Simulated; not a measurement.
# YBa2Cu3N6, r2SCAN +U: a self-consistent calculation at fixed positions

Program: an electronic-structure code (development build), plane waves with its own PAW datasets. The cell is a known structure type with other elements put in, at an estimated volume. It was generated, and needn't be a real material.

## Input

Lengths are in Å, energies in eV and positions fractional. Keys for the starting density, mixing and convergence are left out.

```yaml
crystal:
  lattice:
    - [3.85872827, 0.0, 0.0]
    - [0.0, 3.85872827, 0.0]
    - [0.0, 0.0, 11.83276623]
  atoms:
    - { symbol: "Y", position: [0.5, 0.5, 0.5] }
    - { symbol: Ba, position: [0.5, 0.5, 0.1951] }
    - { symbol: Ba, position: [0.5, 0.5, 0.8049] }
    - { symbol: Cu, position: [0.0, 0.0, 0.0] }
    - { symbol: Cu, position: [0.0, 0.0, 0.3609] }
    - { symbol: Cu, position: [0.0, 0.0, 0.6391] }
    - { symbol: "N", position: [0.5, 0.0, 0.3793] }
    - { symbol: "N", position: [0.0, 0.5, 0.3793] }
    - { symbol: "N", position: [0.5, 0.0, 0.6207] }
    - { symbol: "N", position: [0.0, 0.5, 0.6207] }
    - { symbol: "N", position: [0.0, 0.0, 0.1521] }
    - { symbol: "N", position: [0.0, 0.0, 0.8479] }
kpoints:
  mp_grid: { grid: [5, 5, 2], shift: [0.0, 0.0, 0.5] }
magnetization:
  spin_polarized: false
scf:
  occupations: { method: cold, width: 0.0469 }
  lower_state_search: "off"
hamiltonian:
  pseudopotentials: { kind: paw }
  xc: r2scan
  hubbard:
    projectors: all-electron-ortho-atomic
    sites: [{ species: Cu, l: d, u: 3.08, j: 0.83 }]
basis:
  ecutwfc: 500
```

## Result

- Free energy: -37988.4039 eV per cell, -3165.7003 eV per atom (its zero depends on the PAW datasets)
- Energy extrapolated to zero smearing: -37988.4021 eV per cell
- Valence electrons: 118
- k-points at the start of the run: 6
- Spin: not polarised

Electrons near each atom are the smooth valence density's integral over a sphere (radii in Å: Y 1.40, Ba 1.40, Cu 1.40, N 1.02). The spheres may overlap, only waves up to 11 Å⁻¹ are summed, and the values aren't ionic charges.

| Atom | Electrons |
|---|---|
| Y 1 | 9.14 |
| Ba 2 | 7.43 |
| Ba 3 | 7.43 |
| Cu 4 | 19.25 |
| Cu 5 | 19.31 |
| Cu 6 | 19.31 |
| N 7 | 4.76 |
| N 8 | 4.76 |
| N 9 | 4.76 |
| N 10 | 4.76 |
| N 11 | 4.71 |
| N 12 | 4.71 |

Eigenvalues of the Hubbard occupation matrices (for one spin):

- Cu 4 3d: 0.91 0.92 0.92 1.00 1.00
- Cu 5 3d: 0.78 0.97 0.97 0.97 0.99
- Cu 6 3d: 0.78 0.97 0.97 0.97 0.99

Long-wave Fourier components of the smooth valence density, as its integral over the cell times exp(-iG·r), in electrons:

| h k l | d, Å | Re | Im |
|---|---|---|---|
| 0 0 1 | 11.833 | -18.0 | 0.00 |
| 0 0 2 | 5.916 | 6.66 | 0.00 |
| 0 0 3 | 3.944 | 30.7 | 0.00 |
| 0 1 0 | 3.859 | 39.1 | 0.00 |
| 1 0 0 | 3.859 | 39.1 | 0.00 |
| 0 1 1 | 3.669 | 3.56 | 0.00 |
| 0 1 -1 | 3.669 | 3.56 | 0.00 |
| 1 0 1 | 3.669 | 3.56 | 0.00 |
| 1 0 -1 | 3.669 | 3.56 | 0.00 |
| 0 1 2 | 3.232 | 7.60 | 0.00 |
| 0 1 -2 | 3.232 | 7.60 | 0.00 |
| 1 0 2 | 3.232 | 7.60 | 0.00 |
| 1 0 -2 | 3.232 | 7.60 | 0.00 |
| 0 0 4 | 2.958 | -24.7 | 0.00 |

This state isn't known to be the ground state.
